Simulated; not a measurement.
# PdF6Zn, a composed functional: a self-consistent calculation at fixed positions

Program: an electronic-structure code (development build), plane waves with its own PAW datasets. The cell is a known structure type with other elements put in, at an estimated volume. It was generated, and needn't be a real material.

## Input

Lengths are in Å, energies in eV and positions fractional. Keys for the starting density, mixing and convergence are left out.

```yaml
crystal:
  lattice:
    - [2.482314, 4.299488, 0.0]
    - [-2.482314, 4.299488, 0.0]
    - [0.0, -2.866325, 4.592451]
  atoms:
    - { symbol: Pd, position: [0.0, 0.0, 0.0] }
    - { symbol: F, position: [0.234, 0.644, 0.745] }
    - { symbol: F, position: [0.867, 0.234, 0.745] }
    - { symbol: F, position: [0.644, 0.867, 0.745] }
    - { symbol: F, position: [0.766, 0.356, 0.255] }
    - { symbol: F, position: [0.133, 0.766, 0.255] }
    - { symbol: F, position: [0.356, 0.133, 0.255] }
    - { symbol: Zn, position: [0.5, 0.5, 0.5] }
kpoints:
  mp_grid: { grid: [5, 5, 4], shift: [0.0, 0.0, 0.0] }
magnetization:
  spin_polarized: false
scf:
  occupations: { method: fermi_dirac }
  lower_state_search: "off"
hamiltonian:
  pseudopotentials: { kind: paw }
  xc:
    exchange: { pbe: { weight: 1.0, kappa: 0.863, mu: 0.183 } }
    correlation: lyp
basis:
  ecutwfc: 420
```

## Result

- Free energy: -15079.8184 eV per cell, -1884.9773 eV per atom (its zero depends on the PAW datasets)
- Energy extrapolated to zero smearing: -15079.8183 eV per cell
- Valence electrons: 72
- k-points at the start of the run: 51
- Spin: not polarised

Electrons near each atom are the smooth valence density's integral over a sphere (radii in Å: Pd 1.40, F 0.96, Zn 1.40). The spheres may overlap, only waves up to 11 Å⁻¹ are summed, and the values aren't ionic charges.

| Atom | Electrons |
|---|---|
| Pd 1 | 18.35 |
| F 2 | 6.73 |
| F 3 | 6.73 |
| F 4 | 6.73 |
| F 5 | 6.73 |
| F 6 | 6.73 |
| F 7 | 6.73 |
| Zn 8 | 12.00 |

Long-wave Fourier components of the smooth valence density, as its integral over the cell times exp(-iG·r), in electrons:

| h k l | d, Å | Re | Im |
|---|---|---|---|
| 0 0 1 | 4.593 | 3.25 | 0.00 |
| 0 1 0 | 4.104 | 6.00 | 0.00 |
| 1 0 0 | 4.104 | 6.00 | 0.00 |
| 1 1 -1 | 4.104 | 6.00 | 0.00 |
| 0 1 -1 | 3.647 | 28.0 | 0.00 |
| 1 0 -1 | 3.647 | 28.0 | 0.00 |
| 1 1 0 | 3.647 | 28.0 | 0.00 |
| 0 1 1 | 2.688 | 12.7 | 0.00 |
| 1 0 1 | 2.688 | 12.7 | 0.00 |
| 1 1 -2 | 2.688 | 12.7 | 0.00 |
| 1 2 -1 | 2.482 | 4.12 | 0.00 |
| 1 -1 0 | 2.482 | 4.12 | 0.00 |
| 2 1 -1 | 2.482 | 4.12 | 0.00 |
| 0 1 -2 | 2.320 | 0.04 | 0.00 |

This state isn't known to be the ground state.
